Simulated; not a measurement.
# Mg2Cr4Eu8, a composed functional: a self-consistent calculation at fixed positions

Program: an electronic-structure code (development build), plane waves with its own PAW datasets. The cell is a known structure type with other elements put in, at an estimated volume. It was generated, and needn't be a real material.

## Input

Lengths are in Å, energies in eV and positions fractional. Keys for the starting density, mixing and convergence are left out.

```yaml
crystal:
  lattice:
    - [0.0, 5.69457264, 5.69457264]
    - [5.69457264, 0.0, 5.69457264]
    - [5.69457264, 5.69457264, 0.0]
  atoms:
    - { symbol: Mg, position: [0.125, 0.125, 0.125] }
    - { symbol: Mg, position: [0.875, 0.875, 0.875] }
    - { symbol: Cr, position: [0.5, 0.5, 0.5] }
    - { symbol: Cr, position: [0.0, 0.5, 0.5] }
    - { symbol: Cr, position: [0.5, 0.5, 0.0] }
    - { symbol: Cr, position: [0.5, 0.0, 0.5] }
    - { symbol: Eu, position: [0.2613, 0.2613, 0.2613] }
    - { symbol: Eu, position: [0.2839, 0.7387, 0.7387] }
    - { symbol: Eu, position: [0.2613, 0.2613, 0.7161] }
    - { symbol: Eu, position: [0.7387, 0.2839, 0.7387] }
    - { symbol: Eu, position: [0.7161, 0.2613, 0.2613] }
    - { symbol: Eu, position: [0.7387, 0.7387, 0.7387] }
    - { symbol: Eu, position: [0.2613, 0.7161, 0.2613] }
    - { symbol: Eu, position: [0.7387, 0.7387, 0.2839] }
kpoints:
  mp_grid: { grid: [3, 3, 3], shift: [0.0, 0.0, 0.0] }
magnetization:
  spin_polarized: false
scf:
  occupations: { method: fermi_dirac }
  lower_state_search: "off"
hamiltonian:
  pseudopotentials: { kind: paw }
  xc:
    exchange: { pbe: { weight: 1.0, kappa: 0.515, mu: 0.2764 } }
    correlation: pbe
basis:
  ecutwfc: 420
```

## Result

- Free energy: -87856.9884 eV per cell, -6275.4992 eV per atom (its zero depends on the PAW datasets)
- Energy extrapolated to zero smearing: -87854.0842 eV per cell
- Valence electrons: 212
- k-points at the start of the run: 4
- Spin: not polarised

Electrons near each atom are the smooth valence density's integral over a sphere (radii in Å: Mg 1.40, Cr 1.40, Eu 1.40). The spheres may overlap, only waves up to 11 Å⁻¹ are summed, and the values aren't ionic charges.

| Atom | Electrons |
|---|---|
| Mg 1 | 9.26 |
| Mg 2 | 9.26 |
| Cr 3 | 13.52 |
| Cr 4 | 13.52 |
| Cr 5 | 13.52 |
| Cr 6 | 13.52 |
| Eu 7 | 14.96 |
| Eu 8 | 14.96 |
| Eu 9 | 14.96 |
| Eu 10 | 14.96 |
| Eu 11 | 14.96 |
| Eu 12 | 14.96 |
| Eu 13 | 14.96 |
| Eu 14 | 14.96 |

Long-wave Fourier components of the smooth valence density, as its integral over the cell times exp(-iG·r), in electrons:

| h k l | d, Å | Re | Im |
|---|---|---|---|
| 0 1 0 | 6.575 | -25.3 | 0.00 |
| 1 0 0 | 6.575 | -25.3 | 0.00 |
| 0 0 1 | 6.575 | -25.3 | 0.00 |
| 1 1 1 | 6.575 | 25.3 | 0.00 |
| 1 -1 0 | 4.027 | 18.0 | 0.00 |
| 0 1 -1 | 4.027 | 18.0 | 0.00 |
| 1 0 -1 | 4.027 | 18.0 | 0.00 |
| 1 1 2 | 4.027 | -18.0 | 0.00 |
| 1 2 1 | 4.027 | -18.0 | 0.00 |
| 2 1 1 | 4.027 | -18.0 | 0.00 |
| 1 -1 1 | 3.434 | 27.9 | 0.00 |
| 1 -1 -1 | 3.434 | 27.9 | 0.00 |
| 0 2 1 | 3.434 | -27.9 | 0.00 |
| 2 0 1 | 3.434 | -27.9 | 0.00 |

This state isn't known to be the ground state.
